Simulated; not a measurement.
# S6Tl4Sn2, r2SCAN: a self-consistent calculation at fixed positions

Program: an electronic-structure code (development build), plane waves with its own PAW datasets. The cell is strained, with displaced atoms. It was generated, and needn't be a real material.

## Input

Lengths are in Å, energies in eV and positions fractional. Keys for the starting density, mixing and convergence are left out.

```yaml
crystal:
  lattice:
    - [-0.038628, 3.728811, -0.018213]
    - [11.532856, -1.980456, -0.119215]
    - [0.601833, 0.029736, -7.347385]
  atoms:
    - { symbol: S, position: [0.146086, 0.186502, 0.00122] }
    - { symbol: S, position: [0.943838, 0.822424, 0.005435] }
    - { symbol: Tl, position: [0.475676, 0.987259, 0.727491] }
    - { symbol: Tl, position: [0.530768, 0.972214, 0.243592] }
    - { symbol: Tl, position: [0.213981, 0.669281, 0.820867] }
    - { symbol: Tl, position: [0.648744, 0.35034, 0.248868] }
    - { symbol: Sn, position: [0.198214, 0.29767, 0.717171] }
    - { symbol: Sn, position: [0.902077, 0.716671, 0.299052] }
    - { symbol: S, position: [0.163834, 0.187258, 0.488978] }
    - { symbol: S, position: [0.018606, 0.83336, 0.516861] }
    - { symbol: S, position: [0.832878, 0.431062, 0.685569] }
    - { symbol: S, position: [0.336009, 0.565182, 0.265582] }
kpoints:
  mp_grid: { grid: [5, 2, 3], shift: [0.5, 0.5, 0.0] }
magnetization:
  spin_polarized: false
scf:
  occupations: { method: fermi_dirac }
  lower_state_search: "off"
hamiltonian:
  pseudopotentials: { kind: paw }
  xc: r2scan
basis:
  ecutwfc: 500
```

## Result

- Free energy: -63350.4972 eV per cell, -5279.2081 eV per atom (its zero depends on the PAW datasets)
- Energy extrapolated to zero smearing: -63350.4943 eV per cell
- Valence electrons: 116
- k-points at the start of the run: 15
- Spin: not polarised

Electrons near each atom are the smooth valence density's integral over a sphere (radii in Å: S 1.32, Tl 1.40, Sn 1.40). The spheres may overlap, only waves up to 11 Å⁻¹ are summed, and the values aren't ionic charges.

| Atom | Electrons |
|---|---|
| S 1 | 5.28 |
| S 2 | 5.38 |
| Tl 3 | 11.17 |
| Tl 4 | 11.19 |
| Tl 5 | 11.22 |
| Tl 6 | 11.18 |
| Sn 7 | 12.61 |
| Sn 8 | 12.43 |
| S 9 | 5.45 |
| S 10 | 5.49 |
| S 11 | 5.43 |
| S 12 | 5.24 |

Long-wave Fourier components of the smooth valence density, as the integral over the cell of the density times exp(-iG·r), in electrons:

| h k l | d, Å | Re | Im |
|---|---|---|---|
| 0 1 0 | 11.463 | 3.82 | 3.54 |
| 0 0 1 | 7.340 | -4.90 | -1.32 |
| 0 1 1 | 6.460 | 9.19 | 4.66 |
| 0 1 -1 | 5.936 | -8.87 | 2.54 |
| 0 2 0 | 5.731 | -14.4 | 9.40 |
| 0 2 1 | 4.736 | 1.42 | -5.78 |
| 0 2 -1 | 4.327 | -2.08 | -3.76 |
| 0 3 0 | 3.821 | 29.1 | 3.32 |
| 1 -1 0 | 3.692 | -6.95 | -9.11 |
| 0 0 2 | 3.670 | -37.4 | 2.61 |
| 1 0 0 | 3.667 | 1.86 | -9.44 |
| 0 1 2 | 3.594 | -7.48 | -4.58 |
| 0 3 1 | 3.526 | -6.22 | 3.51 |
| 0 1 -2 | 3.405 | 19.7 | 4.47 |

This state isn't known to be the ground state.
